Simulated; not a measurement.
# Zr4N4SSe, a composed functional: a self-consistent calculation at fixed positions

Program: an electronic-structure code (development build), plane waves with its own PAW datasets. The cell is a crystal's, with a point defect. It was generated, and needn't be a real material.

## Input

Lengths are in Å, energies in eV and positions fractional. Keys for the starting density, mixing and convergence are left out.

```yaml
crystal:
  lattice:
    - [3.668021, 0.005602, -0.009564]
    - [-1.829159, 3.180969, 0.005722]
    - [-0.033948, 0.003855, 12.978513]
  atoms:
    - { symbol: Zr, position: [0.378919, 0.700472, 0.884147] }
    - { symbol: Zr, position: [0.697848, 0.346154, 0.39655] }
    - { symbol: Zr, position: [0.345589, 0.690024, 0.607119] }
    - { symbol: Zr, position: [0.649043, 0.345519, 0.094075] }
    - { symbol: "N", position: [0.32387, 0.646048, 0.096166] }
    - { symbol: "N", position: [0.646215, 0.31449, 0.578138] }
    - { symbol: "N", position: [0.318408, 0.649058, 0.423812] }
    - { symbol: "N", position: [0.655689, 0.332681, 0.908262] }
    - { symbol: S, position: [0.974486, 0.956262, 0.252821] }
    - { symbol: Se, position: [0.986373, 0.990599, 0.768327] }
kpoints:
  mp_grid: { grid: [6, 6, 2], shift: [0.5, 0.5, 0.5] }
magnetization:
  spin_polarized: false
scf:
  occupations: { method: gaussian, width: 0.0585 }
  lower_state_search: "off"
hamiltonian:
  pseudopotentials: { kind: paw }
  xc: { exchange: { pbe: 0.32, slater: 0.68 }, correlation: pbe }
basis:
  ecutwfc: 420
```

## Result

- Free energy: -24083.5615 eV per cell, -2408.3561 eV per atom (its zero depends on the PAW datasets)
- Energy extrapolated to zero smearing: -24083.5615 eV per cell
- Valence electrons: 90
- k-points at the start of the run: 36
- Spin: not polarised

Electrons near each atom are the smooth valence density's integral over a sphere (radii in Å: Zr 1.40, N 1.02, S 1.32, Se 1.40). The spheres may overlap, only waves up to 11 Å⁻¹ are summed, and the values aren't ionic charges.

| Atom | Electrons |
|---|---|
| Zr 1 | 10.49 |
| Zr 2 | 10.22 |
| Zr 3 | 10.20 |
| Zr 4 | 10.26 |
| N 5 | 4.89 |
| N 6 | 4.91 |
| N 7 | 4.91 |
| N 8 | 4.94 |
| S 9 | 5.29 |
| Se 10 | 15.36 |

Long-wave Fourier components of the smooth valence density, as its integral over the cell times exp(-iG·r), in electrons:

| h k l | d, Å | Re | Im |
|---|---|---|---|
| 0 0 1 | 12.978 | 1.15 | 11.1 |
| 0 0 2 | 6.489 | -0.68 | 3.95 |
| 0 0 3 | 4.326 | -6.71 | -9.67 |
| 0 0 4 | 3.245 | -16.6 | -7.51 |
| 0 1 0 | 3.184 | -4.91 | 2.25 |
| 1 0 0 | 3.183 | -7.16 | 2.19 |
| 1 -1 0 | 3.174 | -4.64 | -0.04 |
| 1 0 -1 | 3.094 | -5.97 | -5.22 |
| 0 1 1 | 3.092 | -5.59 | 10.2 |
| 0 1 -1 | 3.092 | 8.24 | -10.4 |
| 1 0 1 | 3.088 | 4.72 | 6.45 |
| 1 -1 -1 | 3.087 | 10.7 | -8.42 |
| 1 -1 1 | 3.080 | -3.41 | 6.99 |
| 1 0 -2 | 2.862 | -16.4 | -2.98 |

This state isn't known to be the ground state.
